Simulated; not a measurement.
# Ga4Ni2Y2, PBE: a self-consistent calculation at fixed positions

Program: an electronic-structure code (development build), plane waves with its own PAW datasets. The cell is strained, with displaced atoms. It was generated, and needn't be a real material.

## Input

Lengths are in Å, energies in eV and positions fractional. Keys for the starting density, mixing and convergence are left out.

```yaml
crystal:
  lattice:
    - [4.136419, -0.013157, 0.121031]
    - [2.084214, -4.937738, 0.084582]
    - [-0.193954, 0.031706, -6.673706]
  atoms:
    - { symbol: Ga, position: [0.378604, 0.286227, 0.953862] }
    - { symbol: Ga, position: [0.651313, 0.702775, 0.435616] }
    - { symbol: Ga, position: [0.671766, 0.67437, 0.051943] }
    - { symbol: Ga, position: [0.31934, 0.311263, 0.551694] }
    - { symbol: Ni, position: [0.746529, 0.42885, 0.739913] }
    - { symbol: Ni, position: [0.197413, 0.592825, 0.270979] }
    - { symbol: "Y", position: [0.104024, 0.874357, 0.750518] }
    - { symbol: "Y", position: [0.914181, 0.143501, 0.266278] }
kpoints:
  mp_grid: { grid: [5, 4, 3], shift: [0.0, 0.5, 0.0] }
magnetization:
  spin_polarized: false
scf:
  occupations: { method: methfessel_paxton, width: 0.0118 }
  lower_state_search: "off"
hamiltonian:
  pseudopotentials: { kind: paw }
  xc: pbe
basis:
  ecutwfc: 420
```

## Result

- Free energy: -34513.3611 eV per cell, -4314.1701 eV per atom (its zero depends on the PAW datasets)
- Energy extrapolated to zero smearing: -34513.3611 eV per cell
- Valence electrons: 110
- k-points at the start of the run: 30
- Spin: not polarised

Electrons near each atom are the smooth valence density's integral over a sphere (radii in Å: Ga 1.40, Ni 1.38, Y 1.40). The spheres may overlap, only waves up to 11 Å⁻¹ are summed, and the values aren't ionic charges.

| Atom | Electrons |
|---|---|
| Ga 1 | 12.16 |
| Ga 2 | 12.32 |
| Ga 3 | 12.24 |
| Ga 4 | 12.33 |
| Ni 5 | 17.89 |
| Ni 6 | 17.93 |
| Y 7 | 8.95 |
| Y 8 | 8.99 |

Long-wave Fourier components of the smooth valence density, as its integral over the cell times exp(-iG·r), in electrons:

| h k l | d, Å | Re | Im |
|---|---|---|---|
| 0 0 1 | 6.665 | -3.77 | -1.15 |
| 0 1 0 | 4.931 | -32.4 | 0.69 |
| 0 1 -1 | 3.982 | -15.6 | -1.36 |
| 0 1 1 | 3.946 | 19.3 | -0.77 |
| 1 1 0 | 3.818 | -0.77 | -0.60 |
| 1 0 0 | 3.802 | -6.93 | 1.17 |
| 1 1 -1 | 3.398 | -13.3 | -3.88 |
| 1 0 -1 | 3.376 | 7.59 | 8.30 |
| 0 0 2 | 3.333 | -9.74 | 3.76 |
| 1 1 1 | 3.234 | 13.7 | 3.77 |
| 1 0 1 | 3.234 | -13.8 | -1.60 |
| 0 1 -2 | 2.773 | 10.4 | -3.43 |
| 0 1 2 | 2.749 | 3.50 | -1.96 |
| 1 1 -2 | 2.585 | -28.4 | -0.15 |

This state isn't known to be the ground state.
